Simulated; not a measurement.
# Pb2, a composed functional: a self-consistent calculation at fixed positions

Program: an electronic-structure code (development build), plane waves with its own PAW datasets. The cell is a known structure type with other elements put in, at an estimated volume. It was generated, and needn't be a real material.

## Input

Lengths are in Å, energies in eV and positions fractional. Keys for the starting density, mixing and convergence are left out.

```yaml
crystal:
  lattice:
    - [0.0, 2.996842, 2.996842]
    - [2.996842, 0.0, 2.996842]
    - [2.996842, 2.996842, 0.0]
  atoms:
    - { symbol: Pb, position: [0.0, 0.0, 0.0] }
    - { symbol: Pb, position: [0.25, 0.25, 0.25] }
kpoints:
  mp_grid: { grid: [3, 3, 3], shift: [0, 0, 0] }
magnetization:
  spin_polarized: false
scf:
  occupations: { method: methfessel_paxton, width: 0.0273 }
hamiltonian:
  pseudopotentials: { kind: paw }
  xc:
    exchange: pbe
    correlation: pbe
    exx: { coeff: 0.297, omega: 0.114 }
basis:
  ecutwfc: 420
```

## Result

The hybrid ran on the mesh above. Its free energy and density were then corrected to a 5×5×5 mesh, by adding the change that a PBE run showed between the two meshes.

- Free energy: -23818.6199 eV per cell, -11909.3099 eV per atom (its zero depends on the PAW datasets)
- Valence electrons: 28
- k-points at the start of the run: 4
- Spin: not polarised

Electrons near each atom are the smooth valence density's integral over a sphere (radii in Å: Pb 1.40). The spheres may overlap, only waves up to 11 Å⁻¹ are summed, and the values aren't ionic charges.

| Atom | Electrons |
|---|---|
| Pb 1 | 12.56 |
| Pb 2 | 12.56 |

Long-wave Fourier components of the smooth valence density, as its integral over the cell times exp(-iG·r), in electrons:

| h k l | d, Å | Re | Im |
|---|---|---|---|
| 0 1 0 | 3.461 | 8.62 | -8.62 |
| 1 0 0 | 3.461 | 8.62 | -8.62 |
| 0 0 1 | 3.461 | 8.62 | -8.62 |
| 1 1 1 | 3.461 | 8.62 | 8.62 |
| 0 1 -1 | 2.119 | 9.38 | 0.00 |
| 1 0 -1 | 2.119 | 9.38 | 0.00 |
| 1 1 2 | 2.119 | 9.38 | 0.00 |
| 1 2 1 | 2.119 | 9.38 | 0.00 |
| 1 -1 0 | 2.119 | 9.38 | 0.00 |
| 2 1 1 | 2.119 | 9.38 | 0.00 |
| 0 2 1 | 1.807 | 3.46 | 3.46 |
| 1 2 0 | 1.807 | 3.46 | 3.46 |
| 2 0 1 | 1.807 | 3.46 | 3.46 |
| 2 1 0 | 1.807 | 3.46 | 3.46 |

This state isn't known to be the ground state.
